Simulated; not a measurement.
# N2H12B2, r2SCAN: a self-consistent calculation at fixed positions

Program: an electronic-structure code (development build), plane waves with its own PAW datasets. The cell is a crystal's, with a point defect. It was generated, and needn't be a real material.

## Input

Lengths are in Å, energies in eV and positions fractional. Keys for the starting density, mixing and convergence are left out.

```yaml
crystal:
  lattice:
    - [5.093813, -0.02042, -0.250549]
    - [-0.018497, 4.897508, 0.072179]
    - [-0.231554, 0.073641, 4.998026]
  atoms:
    - { symbol: "N", position: [0.000242, 0.250073, 0.325203] }
    - { symbol: "N", position: [0.497385, 0.746567, 0.804673] }
    - { symbol: H, position: [0.990934, 0.464941, 0.35194] }
    - { symbol: H, position: [0.498683, 0.554151, 0.847139] }
    - { symbol: H, position: [0.129579, 0.144042, 0.390916] }
    - { symbol: B, position: [0.348864, 0.833717, 0.895691] }
    - { symbol: H, position: [0.871831, 0.144008, 0.397114] }
    - { symbol: H, position: [0.641462, 0.854383, 0.893254] }
    - { symbol: H, position: [0.00716, 0.191448, 0.004584] }
    - { symbol: B, position: [0.498273, 0.812468, 0.496244] }
    - { symbol: H, position: [0.002127, 0.939124, 0.921061] }
    - { symbol: H, position: [0.499585, 0.052329, 0.420656] }
    - { symbol: H, position: [0.167964, 0.258098, 0.882596] }
    - { symbol: H, position: [0.323962, 0.73211, 0.409653] }
    - { symbol: H, position: [0.816644, 0.254808, 0.905822] }
    - { symbol: H, position: [0.683953, 0.718392, 0.396896] }
kpoints:
  mp_grid: { grid: [4, 4, 4], shift: [0.0, 0.5, 0.0] }
magnetization:
  spin_polarized: false
scf:
  occupations: { method: fermi_dirac }
  lower_state_search: "off"
hamiltonian:
  pseudopotentials: { kind: paw }
  xc: r2scan
basis:
  ecutwfc: 500
```

## Result

- Free energy: -1259.7796 eV per cell, -78.7362 eV per atom (its zero depends on the PAW datasets)
- Energy extrapolated to zero smearing: -1259.7789 eV per cell
- Valence electrons: 28
- k-points at the start of the run: 32
- Spin: not polarised

Electrons near each atom are the smooth valence density's integral over a sphere (radii in Å: N 1.02, H 0.66, B 1.15). The spheres may overlap, only waves up to 11 Å⁻¹ are summed, and the values aren't ionic charges.

| Atom | Electrons |
|---|---|
| N 1 | 5.71 |
| N 2 | 6.22 |
| H 3 | 0.85 |
| H 4 | 1.02 |
| H 5 | 1.28 |
| B 6 | 4.64 |
| H 7 | 1.16 |
| H 8 | 0.99 |
| H 9 | 0.61 |
| B 10 | 3.93 |
| H 11 | 0.52 |
| H 12 | 0.78 |
| H 13 | 0.61 |
| H 14 | 0.96 |
| H 15 | 0.57 |
| H 16 | 0.79 |

Long-wave Fourier components of the smooth valence density, as its integral over the cell times exp(-iG·r), in electrons:

| h k l | d, Å | Re | Im |
|---|---|---|---|
| 1 0 0 | 5.077 | -1.86 | -1.38 |
| 0 0 1 | 4.979 | -1.15 | 0.85 |
| 0 1 0 | 4.896 | 3.42 | 2.34 |
| 1 0 -1 | 3.737 | -1.31 | 7.18 |
| 0 1 1 | 3.542 | -7.44 | 1.48 |
| 1 -1 0 | 3.534 | -1.32 | 12.4 |
| 1 1 0 | 3.514 | 0.22 | -13.3 |
| 0 1 -1 | 3.442 | 7.37 | 1.07 |
| 1 0 1 | 3.397 | 0.10 | -8.28 |
| 1 -1 -1 | 3.008 | 1.27 | -1.70 |
| 1 1 -1 | 2.934 | 1.65 | -0.17 |
| 1 1 1 | 2.812 | 2.12 | 1.85 |
| 1 -1 1 | 2.770 | 0.91 | -0.72 |
| 2 0 0 | 2.538 | 7.71 | 0.58 |

This state isn't known to be the ground state.
